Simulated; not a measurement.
# CeSi2Mn2, PBE: a self-consistent calculation at fixed positions

Program: an electronic-structure code (development build), plane waves with its own PAW datasets. The cell is a known structure type with other elements put in, then strained and with its atoms displaced. It was generated, and needn't be a real material.

## Input

Lengths are in Å, energies in eV and positions fractional. Keys for the starting density, mixing and convergence are left out.

```yaml
crystal:
  lattice:
    - [-0.01939, 3.869931, -0.117511]
    - [4.12386, -0.01939, -0.042743]
    - [2.108005, 2.078596, -5.256876]
  atoms:
    - { symbol: Ce, position: [0.080693, 0.04096, 0.972845] }
    - { symbol: Si, position: [0.396305, 0.381185, 0.267959] }
    - { symbol: Si, position: [0.569465, 0.628062, 0.780451] }
    - { symbol: Mn, position: [0.693109, 0.217002, 0.542733] }
    - { symbol: Mn, position: [0.207047, 0.716897, 0.519737] }
kpoints:
  mp_grid: { grid: [5, 5, 4], shift: [0.0, 0.5, 0.0] }
magnetization:
  spin_polarized: false
scf:
  occupations: { method: fermi_dirac, width: 0.0301 }
  lower_state_search: "off"
hamiltonian:
  pseudopotentials: { kind: paw }
  xc: pbe
basis:
  ecutwfc: 420
```

## Result

- Free energy: -15646.0763 eV per cell, -3129.2153 eV per atom (its zero depends on the PAW datasets)
- Energy extrapolated to zero smearing: -15646.0600 eV per cell
- Valence electrons: 50
- k-points at the start of the run: 51
- Spin: not polarised

Electrons near each atom are the smooth valence density's integral over a sphere (radii in Å: Ce 1.40, Si 1.40, Mn 1.40). The spheres may overlap, only waves up to 11 Å⁻¹ are summed, and the values aren't ionic charges.

| Atom | Electrons |
|---|---|
| Ce 1 | 9.50 |
| Si 2 | 3.64 |
| Si 3 | 3.92 |
| Mn 4 | 14.90 |
| Mn 5 | 14.76 |

Long-wave Fourier components of the smooth valence density, as its integral over the cell times exp(-iG·r), in electrons:

| h k l | d, Å | Re | Im |
|---|---|---|---|
| 0 0 1 | 5.169 | -17.2 | 6.57 |
| 0 1 1 | 3.858 | 5.54 | -0.05 |
| 0 1 0 | 3.801 | 3.57 | -1.58 |
| 1 0 1 | 3.693 | 3.29 | -2.11 |
| 1 0 0 | 3.551 | 1.37 | -3.53 |
| 1 -1 0 | 2.835 | -14.2 | -2.89 |
| 1 1 1 | 2.805 | -13.9 | -8.83 |
| 0 1 2 | 2.673 | 1.81 | 0.44 |
| 1 0 2 | 2.652 | 6.63 | -1.00 |
| 0 1 -1 | 2.616 | 2.79 | -1.86 |
| 0 0 2 | 2.584 | 18.9 | -5.52 |
| 1 1 2 | 2.528 | 20.9 | 1.15 |
| 1 -1 1 | 2.517 | 21.2 | -1.90 |
| 1 0 -1 | 2.498 | 4.74 | -0.80 |

This state isn't known to be the ground state.
